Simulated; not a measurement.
# LaBi2Si2, r2SCAN: a self-consistent calculation at fixed positions

Program: an electronic-structure code (development build), plane waves with its own PAW datasets. The cell is a known structure type with other elements put in, then strained and with its atoms displaced. It was generated, and needn't be a real material.

## Input

Lengths are in Å, energies in eV and positions fractional. Keys for the starting density, mixing and convergence are left out.

```yaml
crystal:
  lattice:
    - [-0.13161, 4.745216, 0.013988]
    - [4.805308, -0.13161, 0.022804]
    - [2.310555, 2.290674, -5.741808]
  atoms:
    - { symbol: La, position: [0.993449, 0.01339, 0.995271] }
    - { symbol: Bi, position: [0.782838, 0.190566, 0.531072] }
    - { symbol: Bi, position: [0.240336, 0.745845, 0.502328] }
    - { symbol: Si, position: [0.406788, 0.38555, 0.184942] }
    - { symbol: Si, position: [0.636316, 0.627552, 0.734393] }
kpoints:
  mp_grid: { grid: [4, 4, 3], shift: [0.0, 0.0, 0.5] }
magnetization:
  spin_polarized: false
scf:
  occupations: { method: fermi_dirac }
  lower_state_search: "off"
hamiltonian:
  pseudopotentials: { kind: paw }
  xc: r2scan
basis:
  ecutwfc: 500
```

## Result

- Free energy: -32363.6705 eV per cell, -6472.7341 eV per atom (its zero depends on the PAW datasets)
- Energy extrapolated to zero smearing: -32363.6155 eV per cell
- Valence electrons: 49
- k-points at the start of the run: 26
- Spin: not polarised

Electrons near each atom are the smooth valence density's integral over a sphere (radii in Å: La 1.40, Bi 1.40, Si 1.40). The spheres may overlap, only waves up to 11 Å⁻¹ are summed, and the values aren't ionic charges.

| Atom | Electrons |
|---|---|
| La 1 | 8.12 |
| Bi 2 | 13.02 |
| Bi 3 | 12.96 |
| Si 4 | 3.08 |
| Si 5 | 3.39 |

Long-wave Fourier components of the smooth valence density, as its integral over the cell times exp(-iG·r), in electrons:

| h k l | d, Å | Re | Im |
|---|---|---|---|
| 0 0 1 | 5.760 | -15.6 | 3.03 |
| 0 1 0 | 4.446 | 6.86 | 0.27 |
| 0 1 1 | 4.415 | 1.12 | -1.26 |
| 1 0 0 | 4.393 | 5.97 | 0.53 |
| 1 0 1 | 4.374 | -1.76 | 0.92 |
| 1 -1 0 | 3.470 | -8.80 | 5.04 |
| 1 1 1 | 3.283 | -10.2 | -0.23 |
| 0 1 -1 | 3.013 | 1.15 | -2.09 |
| 1 0 -1 | 2.993 | 4.30 | -0.49 |
| 0 1 2 | 2.985 | 4.62 | 0.38 |
| 1 -1 1 | 2.975 | 17.4 | -4.63 |
| 1 0 2 | 2.975 | 9.42 | -0.58 |
| 1 -1 -1 | 2.969 | 19.3 | -2.35 |
| 0 0 2 | 2.880 | 16.6 | -3.79 |

This state isn't known to be the ground state.
